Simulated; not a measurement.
# U2Mn4, r2SCAN: a self-consistent calculation at fixed positions

Program: an electronic-structure code (development build), plane waves with its own PAW datasets. The cell matches entry 1522356 of the Crystallography Open Database, at 1.000 times its volume per atom.

## Input

Lengths are in Å, energies in eV and positions fractional. Keys for the starting density, mixing and convergence are left out.

```yaml
crystal:
  lattice:
    - [-2.40815, 2.6239, 3.591]
    - [2.40815, -2.6239, 3.591]
    - [2.40815, 2.6239, -3.591]
  atoms:
    - { symbol: U, position: [0.3845, 0.1345, 0.25] }
    - { symbol: U, position: [0.6155, 0.8655, 0.75] }
    - { symbol: Mn, position: [0.0, 0.0, 0.5] }
    - { symbol: Mn, position: [0.0, 0.5, 0.0] }
    - { symbol: Mn, position: [0.5, 0.5, 0.0] }
    - { symbol: Mn, position: [0.0, 0.5, 0.5] }
kpoints:
  mp_grid: { grid: [4, 5, 5], shift: [0.0, 0.0, 0.5] }
magnetization:
  spin_polarized: false
scf:
  occupations: { method: fermi_dirac, width: 0.1248 }
  lower_state_search: standard
hamiltonian:
  pseudopotentials: { kind: paw }
  xc: r2scan
basis:
  ecutwfc: 500
```

## Result

- Free energy: -43812.1064 eV per cell, -7302.0177 eV per atom (its zero depends on the PAW datasets)
- Energy extrapolated to zero smearing: -43811.7991 eV per cell
- Valence electrons: 88
- k-points at the start of the run: 51
- Spin: not polarised

Electrons near each atom are the smooth valence density's integral over a sphere (radii in Å: U 1.40, Mn 1.40). The spheres may overlap, only waves up to 11 Å⁻¹ are summed, and the values aren't ionic charges.

| Atom | Electrons |
|---|---|
| U 1 | 11.17 |
| U 2 | 11.17 |
| Mn 3 | 14.98 |
| Mn 4 | 14.98 |
| Mn 5 | 14.97 |
| Mn 6 | 14.97 |

Long-wave Fourier components of the smooth valence density, as the integral over the cell of the density times exp(-iG·r), in electrons:

| h k l | d, Å | Re | Im |
|---|---|---|---|
| 0 1 -1 | 4.237 | -11.9 | 0.00 |
| 1 0 0 | 4.237 | 11.9 | 0.00 |
| 0 1 0 | 4.000 | -13.5 | 0.00 |
| 1 0 -1 | 4.000 | -13.5 | 0.00 |
| 1 1 -1 | 3.591 | -1.75 | 0.00 |
| 1 -1 1 | 2.624 | -8.28 | 0.00 |
| 0 2 -1 | 2.524 | 7.45 | 0.00 |
| 1 1 0 | 2.524 | -7.45 | 0.00 |
| 1 1 -2 | 2.524 | 7.45 | 0.00 |
| 2 0 -1 | 2.524 | -7.46 | 0.00 |
| 1 -1 -1 | 2.408 | 6.57 | 0.00 |
| 0 1 -2 | 2.194 | -19.8 | 0.00 |
| 1 0 1 | 2.194 | -19.8 | 0.00 |
| 1 -2 1 | 2.194 | -19.8 | 0.00 |

This state isn't known to be the ground state. Spin polarisation was switched off, and a magnetic state may lie much lower.
